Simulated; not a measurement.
# GePdLi2, HSE06 with spin-orbit coupling: a self-consistent calculation at fixed positions

Program: an electronic-structure code (development build), plane waves with its own PAW datasets. The cell is a known structure type with other elements put in, then strained and with its atoms displaced. It was generated, and needn't be a real material.

## Input

Lengths are in Å, energies in eV and positions fractional. Keys for the starting density, mixing and convergence are left out.

```yaml
crystal:
  lattice:
    - [0.032012, 3.081104, 3.077277]
    - [3.091839, -0.023297, 3.132586]
    - [2.960545, 3.00512, 0.107997]
  atoms:
    - { symbol: Ge, position: [0.011517, 0.927263, 0.016849] }
    - { symbol: Pd, position: [0.713334, 0.751528, 0.826208] }
    - { symbol: Li, position: [0.425023, 0.601868, 0.502456] }
    - { symbol: Li, position: [0.301514, 0.269449, 0.262127] }
kpoints:
  mp_grid: { grid: [3, 3, 3], shift: [0, 0, 0] }
magnetization:
  noncollinear: true
  spin_orbit: true
scf:
  occupations: { method: fermi_dirac }
hamiltonian:
  pseudopotentials: { kind: paw_fr }
  xc: hse06
basis:
  ecutwfc: 420
```

## Result

The hybrid ran on the mesh above. Its free energy and density were then corrected to a 5×5×5 mesh, by adding the change that a PBE run showed between the two meshes.

- Free energy: -11680.5623 eV per cell, -2920.1406 eV per atom (its zero depends on the PAW datasets)
- Valence electrons: 38
- k-points at the start of the run: 14
- Spin: spinor wavefunctions, with every site's spin moment under 0.01 μB

Electrons near each atom are the smooth valence density's integral over a sphere (radii in Å: Ge 1.40, Pd 1.40, Li 1.40). The spheres may overlap, only waves up to 11 Å⁻¹ are summed, and the values aren't ionic charges.

| Atom | Electrons |
|---|---|
| Ge 1 | 13.10 |
| Pd 2 | 17.49 |
| Li 3 | 3.18 |
| Li 4 | 3.03 |

Long-wave Fourier components of the smooth valence density, as the integral over the cell of the density times exp(-iG·r), in electrons:

| h k l | d, Å | Re | Im |
|---|---|---|---|
| 0 1 0 | 3.589 | 7.72 | 17.1 |
| 1 1 1 | 3.552 | 5.76 | -7.63 |
| 1 0 0 | 3.502 | 4.98 | 9.07 |
| 0 0 1 | 3.386 | 14.0 | 8.25 |
| 1 0 1 | 3.053 | -1.93 | 2.78 |
| 1 1 0 | 3.047 | -2.34 | 1.56 |
| 0 1 1 | 3.006 | -1.60 | 8.07 |
| 1 2 1 | 2.200 | 16.2 | 0.94 |
| 1 -1 0 | 2.179 | 16.9 | -0.85 |
| 2 1 1 | 2.177 | 18.4 | 0.63 |
| 0 1 -1 | 2.137 | 16.5 | 6.80 |
| 1 1 2 | 2.107 | 16.1 | -5.19 |
| 1 0 -1 | 2.084 | 16.2 | 5.65 |
| 2 2 1 | 1.867 | 3.11 | 10.5 |

This state isn't known to be the ground state.
